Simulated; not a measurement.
# FeBr2O2H4, a composed functional: a self-consistent calculation at fixed positions

Program: an electronic-structure code (development build), plane waves with its own PAW datasets. The cell is a slab in vacuum. It was generated, and needn't be a real material.

## Input

Lengths are in Å, energies in eV and positions fractional. Keys for the starting density, mixing and convergence are left out.

```yaml
crystal:
  lattice:
    - [5.783907, 0.0, 0.0]
    - [0.377914, -3.71938, 0.0]
    - [0.0, 0.0, 21.40037373]
  atoms:
    - { symbol: Fe, position: [0.862455, 0.157398, 0.60281068] }
    - { symbol: Br, position: [0.211079, 0.47323, 0.40056766] }
    - { symbol: Br, position: [0.660136, 0.659567, 0.54008866] }
    - { symbol: O, position: [0.129984, 0.123478, 0.53953095] }
    - { symbol: O, position: [0.730284, 0.015971, 0.40244583] }
    - { symbol: H, position: [0.311718, 0.031599, 0.5413914] }
    - { symbol: H, position: [0.152417, 0.191969, 0.48985908] }
    - { symbol: H, position: [0.568924, 0.123789, 0.39718933] }
    - { symbol: H, position: [0.710901, 0.95963, 0.44662326] }
kpoints:
  mp_grid: { grid: [3, 5, 1], shift: [0.0, 0.5, 0.0] }
magnetization:
  spin_polarized: true
scf:
  occupations: { method: fermi_dirac, width: 0.0165 }
hamiltonian:
  pseudopotentials: { kind: paw }
  xc: { exchange: pbe, correlation: vwn5 }
efield:
  axis: 3
  dipole_correction: true
  amplitude: -0.048
basis:
  ecutwfc: 420
```

## Result

- Free energy: -11370.4266 eV per cell, -1263.3807 eV per atom (its zero depends on the PAW datasets)
- Energy extrapolated to zero smearing: -11370.4233 eV per cell
- Valence electrons: 46
- k-points at the start of the run: 8
- Spin: collinear
- Total spin moment of the cell: about 4.0 μB

Electrons near each atom are the smooth valence density's integral over a sphere (radii in Å: Fe 1.40, Br 1.40, O 0.95, H 0.66). The spheres may overlap, only waves up to 11 Å⁻¹ are summed, and the values aren't ionic charges. The spin moments are the program's own, from other spheres that don't overlap.

| Atom | Electrons | Spin moment, μB |
|---|---|---|
| Fe 1 | 15.05 | 2.87 |
| Br 2 | 5.87 | 0.29 |
| Br 3 | 6.10 | 0.06 |
| O 4 | 5.84 | 0.03 |
| O 5 | 5.92 | 0.03 |
| H 6 | 0.82 | 0.00 |
| H 7 | 0.76 | 0.00 |
| H 8 | 1.02 | 0.00 |
| H 9 | 1.06 | 0.00 |

Long-wave Fourier components of the smooth valence density, as the integral over the cell of the density times exp(-iG·r), in electrons:

| h k l | d, Å | Re | Im |
|---|---|---|---|
| 0 0 1 | 21.400 | -39.2 | 4.42 |
| 0 0 2 | 10.700 | 21.9 | -7.79 |
| 0 0 3 | 7.133 | -1.53 | 9.45 |
| 1 0 0 | 5.754 | 10.1 | 11.5 |
| 1 0 1 | 5.557 | -14.0 | -3.37 |
| 1 0 -1 | 5.557 | -2.33 | -14.8 |
| 0 0 4 | 5.350 | -14.0 | -9.24 |
| 1 0 2 | 5.068 | 12.2 | -6.18 |
| 1 0 -2 | 5.068 | -5.39 | 11.9 |
| 1 0 3 | 4.479 | -5.57 | 13.4 |
| 1 0 -3 | 4.479 | 9.63 | -4.30 |
| 0 0 5 | 4.280 | 19.9 | 7.55 |
| 1 0 4 | 3.918 | -2.78 | -15.6 |
| 1 0 -4 | 3.918 | -8.93 | -4.77 |

This state isn't known to be the ground state.
